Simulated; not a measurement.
# Ga2Zr4, r2SCAN: a self-consistent calculation at fixed positions

Program: an electronic-structure code (development build), plane waves with its own PAW datasets. The cell is a known structure type with other elements put in, then strained and with its atoms displaced. It was generated, and needn't be a real material.

## Input

Lengths are in Å, energies in eV and positions fractional. Keys for the starting density, mixing and convergence are left out.

```yaml
crystal:
  lattice:
    - [0.004424, 0.010211, 5.220943]
    - [3.305856, -3.303188, 2.606815]
    - [3.285916, 3.287672, -2.601224]
  atoms:
    - { symbol: Ga, position: [0.275106, 0.015597, 0.994071] }
    - { symbol: Ga, position: [0.73598, 0.034675, 0.049397] }
    - { symbol: Zr, position: [0.677049, 0.474549, 0.821788] }
    - { symbol: Zr, position: [0.144928, 0.184483, 0.49794] }
    - { symbol: Zr, position: [0.329264, 0.507818, 0.193016] }
    - { symbol: Zr, position: [0.811847, 0.815714, 0.485817] }
kpoints:
  mp_grid: { grid: [5, 4, 4], shift: [0.0, 0.0, 0.0] }
magnetization:
  spin_polarized: false
scf:
  occupations: { method: gaussian, width: 0.217 }
  lower_state_search: "off"
hamiltonian:
  pseudopotentials: { kind: paw }
  xc: r2scan
basis:
  ecutwfc: 500
```

## Result

- Free energy: -24362.7115 eV per cell, -4060.4519 eV per atom (its zero depends on the PAW datasets)
- Energy extrapolated to zero smearing: -24362.6540 eV per cell
- Valence electrons: 74
- k-points at the start of the run: 42
- Spin: not polarised

Electrons near each atom are the smooth valence density's integral over a sphere (radii in Å: Ga 1.40, Zr 1.40). The spheres may overlap, only waves up to 11 Å⁻¹ are summed, and the values aren't ionic charges.

| Atom | Electrons |
|---|---|
| Ga 1 | 12.66 |
| Ga 2 | 12.70 |
| Zr 3 | 10.06 |
| Zr 4 | 10.15 |
| Zr 5 | 10.12 |
| Zr 6 | 10.10 |

Long-wave Fourier components of the smooth valence density, as its integral over the cell times exp(-iG·r), in electrons:

| h k l | d, Å | Re | Im |
|---|---|---|---|
| 0 1 0 | 4.675 | 11.4 | -4.49 |
| 0 0 1 | 4.653 | 10.9 | -4.22 |
| 1 0 0 | 4.103 | -2.01 | 1.32 |
| 1 1 0 | 4.096 | -1.88 | -0.73 |
| 1 0 -1 | 4.089 | -4.54 | -1.09 |
| 1 1 -1 | 4.087 | -4.82 | 0.31 |
| 0 1 -1 | 3.300 | 6.97 | -0.78 |
| 0 1 1 | 3.296 | 9.21 | -5.72 |
| 2 1 -1 | 2.611 | 3.47 | 4.20 |
| 1 -1 0 | 2.576 | 9.96 | 0.68 |
| 1 -1 -1 | 2.571 | -21.9 | -2.10 |
| 1 2 0 | 2.571 | -15.4 | -1.78 |
| 1 0 1 | 2.570 | -13.1 | -0.31 |
| 1 2 -1 | 2.570 | 10.9 | 1.99 |

This state isn't known to be the ground state.
